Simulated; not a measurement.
# S2PtRb2, PBE: a self-consistent calculation at fixed positions

Program: an electronic-structure code (development build), plane waves with its own PAW datasets. The cell is strained, with displaced atoms. It was generated, and needn't be a real material.

## Input

Lengths are in Å, energies in eV and positions fractional. Keys for the starting density, mixing and convergence are left out.

```yaml
crystal:
  lattice:
    - [0.002603, 0.011078, 3.685045]
    - [5.002775, -3.728298, 1.834897]
    - [4.992268, 3.717655, -1.827839]
  atoms:
    - { symbol: S, position: [0.684581, 0.799484, 0.224526] }
    - { symbol: S, position: [0.276722, 0.195661, 0.811932] }
    - { symbol: Pt, position: [0.036236, 0.977839, 0.015097] }
    - { symbol: Rb, position: [0.511063, 0.678157, 0.668345] }
    - { symbol: Rb, position: [0.503235, 0.323624, 0.318137] }
kpoints:
  mp_grid: { grid: [5, 3, 3], shift: [0.5, 0.5, 0.0] }
magnetization:
  spin_polarized: false
scf:
  occupations: { method: methfessel_paxton, width: 0.0654 }
  lower_state_search: "off"
hamiltonian:
  pseudopotentials: { kind: paw }
  xc: pbe
basis:
  ecutwfc: 420
```

## Result

- Free energy: -20866.0551 eV per cell, -4173.2110 eV per atom (its zero depends on the PAW datasets)
- Energy extrapolated to zero smearing: -20866.0551 eV per cell
- Valence electrons: 48
- k-points at the start of the run: 23
- Spin: not polarised

Electrons near each atom are the smooth valence density's integral over a sphere (radii in Å: S 1.32, Pt 1.40, Rb 1.40). The spheres may overlap, only waves up to 11 Å⁻¹ are summed, and the values aren't ionic charges.

| Atom | Electrons |
|---|---|
| S 1 | 5.51 |
| S 2 | 5.41 |
| Pt 3 | 17.16 |
| Rb 4 | 7.47 |
| Rb 5 | 7.47 |

Long-wave Fourier components of the smooth valence density, as the integral over the cell of the density times exp(-iG·r), in electrons:

| h k l | d, Å | Re | Im |
|---|---|---|---|
| 0 1 0 | 5.983 | 12.5 | 2.26 |
| 0 0 1 | 5.971 | 11.9 | -2.06 |
| 0 1 1 | 4.997 | 16.1 | -0.52 |
| 0 1 -1 | 3.728 | 17.0 | 1.69 |
| 1 1 0 | 3.459 | 9.69 | -2.20 |
| 1 0 -1 | 3.456 | 10.3 | -3.63 |
| 1 0 0 | 3.312 | 0.50 | -2.44 |
| 1 1 -1 | 3.296 | 0.77 | 0.52 |
| 0 2 1 | 3.044 | 20.8 | 2.07 |
| 0 1 2 | 3.039 | 20.2 | -0.16 |
| 0 2 0 | 2.991 | 1.10 | 2.88 |
| 0 0 2 | 2.985 | 1.35 | -1.42 |
| 1 1 1 | 2.761 | 13.5 | -1.85 |
| 1 -1 -1 | 2.760 | 12.5 | -3.34 |

This state isn't known to be the ground state.
